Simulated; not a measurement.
# CaTiO3, PBE0: a self-consistent calculation at fixed positions

Program: an electronic-structure code (development build), plane waves with its own PAW datasets. The cell is a known structure type with other elements put in, at an estimated volume. It was generated, and needn't be a real material.

## Input

Lengths are in Å, energies in eV and positions fractional. Keys for the starting density, mixing and convergence are left out.

```yaml
crystal:
  lattice:
    - [3.93711379, 0.0, 0.0]
    - [0.0, 3.93711379, 0.0]
    - [0.0, 0.0, 3.93711379]
  atoms:
    - { symbol: Ca, position: [0.0, 0.0, 0.0] }
    - { symbol: Ti, position: [0.5, 0.5, 0.5] }
    - { symbol: O, position: [0.5, 0.5, 0.0] }
    - { symbol: O, position: [0.0, 0.5, 0.5] }
    - { symbol: O, position: [0.5, 0.0, 0.5] }
kpoints:
  mp_grid: { grid: [2, 2, 2], shift: [0, 0, 0] }
magnetization:
  spin_polarized: false
scf:
  occupations: { method: fermi_dirac }
hamiltonian:
  pseudopotentials: { kind: paw }
  xc: pbe0
basis:
  ecutwfc: 420
```

## Result

The hybrid ran on the mesh above. Its free energy and density were then corrected to a 5×5×5 mesh, by adding the change that a PBE run showed between the two meshes.

- Free energy: -6027.4072 eV per cell, -1205.4814 eV per atom (its zero depends on the PAW datasets)
- Valence electrons: 40
- k-points at the start of the run: 4
- Spin: not polarised

Electrons near each atom are the smooth valence density's integral over a sphere (radii in Å: Ca 1.40, Ti 1.40, O 0.95). The spheres may overlap, only waves up to 11 Å⁻¹ are summed, and the values aren't ionic charges.

| Atom | Electrons |
|---|---|
| Ca 1 | 8.27 |
| Ti 2 | 11.81 |
| O 3 | 5.75 |
| O 4 | 5.75 |
| O 5 | 5.75 |

Long-wave Fourier components of the smooth valence density, as its integral over the cell times exp(-iG·r), in electrons:

| h k l | d, Å | Re | Im |
|---|---|---|---|
| 0 0 1 | 3.937 | -6.92 | 0.00 |
| 0 1 0 | 3.937 | -6.92 | 0.00 |
| 1 0 0 | 3.937 | -6.92 | 0.00 |
| 0 1 1 | 2.784 | 7.53 | 0.00 |
| 0 1 -1 | 2.784 | 7.53 | 0.00 |
| 1 0 1 | 2.784 | 7.53 | 0.00 |
| 1 0 -1 | 2.784 | 7.53 | 0.00 |
| 1 1 0 | 2.784 | 7.53 | 0.00 |
| 1 -1 0 | 2.784 | 7.53 | 0.00 |
| 1 1 1 | 2.273 | 9.50 | 0.00 |
| 1 1 -1 | 2.273 | 9.50 | 0.00 |
| 1 -1 1 | 2.273 | 9.50 | 0.00 |
| 1 -1 -1 | 2.273 | 9.50 | 0.00 |
| 0 0 2 | 1.969 | 17.0 | 0.00 |

This state isn't known to be the ground state.
